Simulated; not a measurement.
# F2S2Yb2, PBEsol with spin-orbit coupling: a self-consistent calculation at fixed positions

Program: an electronic-structure code (development build), plane waves with its own PAW datasets. The cell is a known structure type with other elements put in, at an estimated volume. It was generated, and needn't be a real material.

## Input

Lengths are in Å, energies in eV and positions fractional. Keys for the starting density, mixing and convergence are left out.

```yaml
crystal:
  lattice:
    - [3.688167, 0.0, 0.0]
    - [0.0, 3.688167, 0.0]
    - [0.0, 0.0, 6.680394]
  atoms:
    - { symbol: F, position: [0.75, 0.25, 0.0] }
    - { symbol: F, position: [0.25, 0.75, 0.0] }
    - { symbol: S, position: [0.25, 0.25, 0.6448] }
    - { symbol: S, position: [0.75, 0.75, 0.3552] }
    - { symbol: Yb, position: [0.25, 0.25, 0.22861], spin: 1, spin_axis: [-0.0026, 0.84485, 0.53499] }
    - { symbol: Yb, position: [0.75, 0.75, 0.77139], spin: 1, spin_axis: [-0.0026, 0.84485, 0.53499] }
kpoints:
  mp_grid: { grid: [5, 5, 3], shift: [0.5, 0.5, 0.5] }
magnetization:
  noncollinear: true
  spin_orbit: true
scf:
  occupations: { method: fermi_dirac, width: 0.1135 }
hamiltonian:
  pseudopotentials: { kind: paw_fr }
  xc: pbesol
basis:
  ecutwfc: 420
```

## Result

- Free energy: -30765.7470 eV per cell, -5127.6245 eV per atom (its zero depends on the PAW datasets)
- Energy extrapolated to zero smearing: -30765.5028 eV per cell
- Valence electrons: 74
- k-points at the start of the run: 38
- Spin: spinor wavefunctions
- Total spin moment of the cell: about (0.0, 0.4, 0.0) μB

Electrons near each atom are the smooth valence density's integral over a sphere (radii in Å: F 0.96, S 1.32, Yb 1.40). The spheres may overlap, only waves up to 11 Å⁻¹ are summed, and the values aren't ionic charges. The spin moments are the program's own, under a smooth weight round each atom that overlaps its neighbours', so an atom can show some of a neighbour's spin and they needn't add up to the total.

| Atom | Electrons | Spin moment (x, y, z), μB |
|---|---|---|
| F 1 | 6.73 | 0.00, 0.01, 0.00 |
| F 2 | 6.73 | 0.00, 0.01, 0.00 |
| S 3 | 5.41 | 0.00, 0.02, 0.00 |
| S 4 | 5.41 | 0.00, 0.02, 0.00 |
| Yb 5 | 22.02 | 0.00, 0.17, 0.01 |
| Yb 6 | 22.02 | 0.00, 0.17, 0.01 |

Long-wave Fourier components of the smooth valence density, as the integral over the cell of the density times exp(-iG·r), in electrons:

| h k l | d, Å | Re | Im |
|---|---|---|---|
| 0 0 1 | 6.680 | 12.8 | 0.00 |
| 0 0 2 | 3.340 | -23.6 | 0.00 |
| 0 1 1 | 3.229 | -29.0 | 0.00 |
| 0 1 -1 | 3.229 | 29.0 | 0.00 |
| 1 0 1 | 3.229 | -29.0 | 0.00 |
| 1 0 -1 | 3.229 | 29.0 | 0.00 |
| 1 1 0 | 2.608 | -23.7 | 0.00 |
| 1 -1 0 | 2.608 | 23.7 | 0.00 |
| 0 1 2 | 2.476 | -11.0 | 0.00 |
| 0 1 -2 | 2.476 | 11.0 | 0.00 |
| 1 0 2 | 2.476 | -11.0 | 0.00 |
| 1 0 -2 | 2.476 | 11.0 | 0.00 |
| 1 1 1 | 2.429 | 7.80 | 0.00 |
| 1 1 -1 | 2.429 | 7.80 | 0.00 |

This state isn't known to be the ground state.
